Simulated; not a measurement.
# FeCl2B2, HSE06: a self-consistent calculation at fixed positions

Program: an electronic-structure code (development build), plane waves with its own PAW datasets. The cell is a known structure type with other elements put in, at an estimated volume. It was generated, and needn't be a real material.

## Input

Lengths are in Å, energies in eV and positions fractional. Keys for the starting density, mixing and convergence are left out.

```yaml
crystal:
  lattice:
    - [0.0, 0.0, 3.52496331]
    - [3.92494744, -2.53193756, 1.76248165]
    - [3.92494744, 2.53193756, -1.76248165]
  atoms:
    - { symbol: Fe, position: [0.0, 0.0, 0.0], spin: 4.0 }
    - { symbol: Cl, position: [0.5, 0.705, 0.705] }
    - { symbol: Cl, position: [0.5, 0.295, 0.295] }
    - { symbol: B, position: [0.8, 0.7, 0.3] }
    - { symbol: B, position: [0.2, 0.3, 0.7] }
kpoints:
  mp_grid: { grid: [2, 2, 2], shift: [0, 0, 0] }
magnetization:
  spin_polarized: true
scf:
  occupations: { method: gaussian, width: 0.0146 }
hamiltonian:
  pseudopotentials: { kind: paw }
  xc: hse06
basis:
  ecutwfc: 420
```

## Result

The hybrid ran on the mesh above. Its free energy and density were then corrected to a 6×4×4 mesh, by adding the change that a PBE run showed between the two meshes.

- Free energy: -6945.6344 eV per cell, -1389.1269 eV per atom (its zero depends on the PAW datasets)
- Valence electrons: 36
- Spin: collinear
- Total spin moment of the cell: about 5.1 μB

Electrons near each atom are the smooth valence density's integral over a sphere (radii in Å: Fe 1.40, Cl 1.28, B 1.15). The spheres may overlap, only waves up to 11 Å⁻¹ are summed, and the values aren't ionic charges. The spin moments are the program's own, from other spheres that don't overlap.

| Atom | Electrons | Spin moment, μB |
|---|---|---|
| Fe 1 | 15.09 | 3.57 |
| Cl 2 | 6.23 | 0.14 |
| Cl 3 | 6.23 | 0.14 |
| B 4 | 2.32 | 0.09 |
| B 5 | 2.32 | 0.09 |

Long-wave Fourier components of the smooth valence density, as its integral over the cell times exp(-iG·r), in electrons:

| h k l | d, Å | Re | Im |
|---|---|---|---|
| 0 0 1 | 4.255 | 9.21 | 0.00 |
| 0 1 0 | 4.255 | 9.21 | 0.00 |
| 0 1 1 | 3.925 | 8.51 | 0.00 |
| 1 0 -1 | 3.216 | 11.0 | 0.00 |
| 1 1 0 | 3.216 | 11.0 | 0.00 |
| 1 0 0 | 2.893 | 5.01 | 0.00 |
| 1 1 -1 | 2.893 | 5.01 | 0.00 |
| 0 1 -1 | 2.532 | 14.2 | 0.00 |
| 1 0 -2 | 2.329 | 13.6 | 0.00 |
| 1 1 1 | 2.329 | 13.6 | 0.00 |
| 1 2 0 | 2.329 | 13.6 | 0.00 |
| 1 -1 -1 | 2.329 | 13.6 | 0.00 |
| 0 1 2 | 2.325 | 12.5 | 0.00 |
| 0 2 1 | 2.325 | 12.5 | 0.00 |

This state isn't known to be the ground state.
